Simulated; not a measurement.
# CeSe2Na, a composed functional: a self-consistent calculation at fixed positions

Program: an electronic-structure code (development build), plane waves with its own PAW datasets. The cell is a known structure type with other elements put in, at an estimated volume. It was generated, and needn't be a real material.

## Input

Lengths are in Å, energies in eV and positions fractional. Keys for the starting density, mixing and convergence are left out.

```yaml
crystal:
  lattice:
    - [2.032638, 3.52063, 0.0]
    - [-2.032638, 3.52063, 0.0]
    - [0.0, -2.347086, 7.287644]
  atoms:
    - { symbol: Ce, position: [0.5, 0.5, 0.5] }
    - { symbol: Se, position: [0.2334, 0.2334, 0.7002] }
    - { symbol: Se, position: [0.7666, 0.7666, 0.2998] }
    - { symbol: Na, position: [0.0, 0.0, 0.0] }
kpoints:
  mp_grid: { grid: [3, 3, 2], shift: [0, 0, 0] }
magnetization:
  spin_polarized: false
scf:
  occupations: { method: fermi_dirac }
hamiltonian:
  pseudopotentials: { kind: paw }
  xc: { exchange: pbe, correlation: pbe, exx: { coeff: 0.166 } }
basis:
  ecutwfc: 420
```

## Result

The hybrid ran on the mesh above. Its free energy and density were then corrected to a 5×5×3 mesh, by adding the change that a PBE run showed between the two meshes.

- Free energy: -19009.0668 eV per cell, -4752.2667 eV per atom (its zero depends on the PAW datasets)
- Valence electrons: 53
- k-points at the start of the run: 8
- Spin: not polarised

Electrons near each atom are the smooth valence density's integral over a sphere (radii in Å: Ce 1.40, Se 1.40, Na 1.40). The spheres may overlap, only waves up to 11 Å⁻¹ are summed, and the values aren't ionic charges.

| Atom | Electrons |
|---|---|
| Ce 1 | 9.45 |
| Se 2 | 15.24 |
| Se 3 | 15.24 |
| Na 4 | 8.17 |

Long-wave Fourier components of the smooth valence density, as its integral over the cell times exp(-iG·r), in electrons:

| h k l | d, Å | Re | Im |
|---|---|---|---|
| 0 0 1 | 7.288 | -10.8 | 0.00 |
| 0 0 2 | 3.644 | -6.73 | 0.00 |
| 0 1 0 | 3.476 | 3.87 | 0.00 |
| 1 0 0 | 3.476 | 3.87 | 0.00 |
| 1 1 -1 | 3.476 | 3.87 | 0.00 |
| 0 1 -1 | 3.351 | -10.6 | 0.00 |
| 1 0 -1 | 3.351 | -10.6 | 0.00 |
| 1 1 0 | 3.351 | -10.6 | 0.00 |
| 1 1 -2 | 2.960 | 30.9 | 0.00 |
| 0 1 1 | 2.960 | 30.8 | 0.00 |
| 1 0 1 | 2.960 | 30.8 | 0.00 |
| 0 1 -2 | 2.742 | 12.8 | 0.00 |
| 1 0 -2 | 2.742 | 12.8 | 0.00 |
| 1 1 1 | 2.742 | 12.8 | 0.00 |

This state isn't known to be the ground state.
